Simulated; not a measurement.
# Ca4Ag4, PBE: a self-consistent calculation at fixed positions

Program: an electronic-structure code (development build), plane waves with its own PAW datasets. The cell is disordered. It was generated, and needn't be a real material.

## Input

Lengths are in Å, energies in eV and positions fractional. Keys for the starting density, mixing and convergence are left out.

```yaml
crystal:
  lattice:
    - [6.337224, -0.076221, -0.012069]
    - [-0.637879, 7.124571, 0.180349]
    - [1.259518, 1.440447, 5.44579]
  atoms:
    - { symbol: Ca, position: [0.854496, 0.525523, 0.036797] }
    - { symbol: Ca, position: [0.082384, 0.881695, 0.51972] }
    - { symbol: Ca, position: [0.900125, 0.290831, 0.598775] }
    - { symbol: Ca, position: [0.744577, 0.948847, 0.145261] }
    - { symbol: Ag, position: [0.428006, 0.260153, 0.39721] }
    - { symbol: Ag, position: [0.294984, 0.634528, 0.180103] }
    - { symbol: Ag, position: [0.32117, 0.525444, 0.707485] }
    - { symbol: Ag, position: [0.544046, 0.909725, 0.704803] }
kpoints:
  mp_grid: { grid: [3, 3, 4], shift: [0.0, 0.5, 0.0] }
magnetization:
  spin_polarized: false
scf:
  occupations: { method: fermi_dirac }
  lower_state_search: "off"
hamiltonian:
  pseudopotentials: { kind: paw }
  xc: pbe
basis:
  ecutwfc: 420
```

## Result

- Free energy: -37628.9421 eV per cell, -4703.6178 eV per atom (its zero depends on the PAW datasets)
- Energy extrapolated to zero smearing: -37628.8553 eV per cell
- Valence electrons: 116
- k-points at the start of the run: 19
- Spin: not polarised

Electrons near each atom are the smooth valence density's integral over a sphere (radii in Å: Ca 1.40, Ag 1.40). The spheres may overlap, only waves up to 11 Å⁻¹ are summed, and the values aren't ionic charges.

| Atom | Electrons |
|---|---|
| Ca 1 | 8.42 |
| Ca 2 | 8.40 |
| Ca 3 | 8.41 |
| Ca 4 | 8.39 |
| Ag 5 | 17.98 |
| Ag 6 | 17.97 |
| Ag 7 | 17.95 |
| Ag 8 | 17.99 |

Long-wave Fourier components of the smooth valence density, as the integral over the cell of the density times exp(-iG·r), in electrons:

| h k l | d, Å | Re | Im |
|---|---|---|---|
| 0 1 0 | 6.829 | -11.4 | 9.37 |
| 1 0 0 | 6.108 | -25.3 | -19.1 |
| 0 0 1 | 5.410 | -17.0 | 4.49 |
| 0 1 1 | 4.980 | -14.1 | 22.1 |
| 1 -1 0 | 4.976 | -11.9 | 25.5 |
| 1 0 1 | 4.665 | 5.39 | 6.62 |
| 1 1 0 | 4.221 | 3.79 | 25.8 |
| 1 1 1 | 4.083 | 11.1 | -16.7 |
| 0 1 -1 | 3.756 | -5.23 | 12.8 |
| 1 -1 -1 | 3.669 | 11.2 | 15.3 |
| 1 -1 1 | 3.656 | -25.1 | 3.56 |
| 1 0 -1 | 3.627 | 11.0 | 15.0 |
| 0 2 0 | 3.414 | 9.38 | 6.95 |
| 0 2 1 | 3.345 | -1.66 | 2.13 |

This state isn't known to be the ground state.
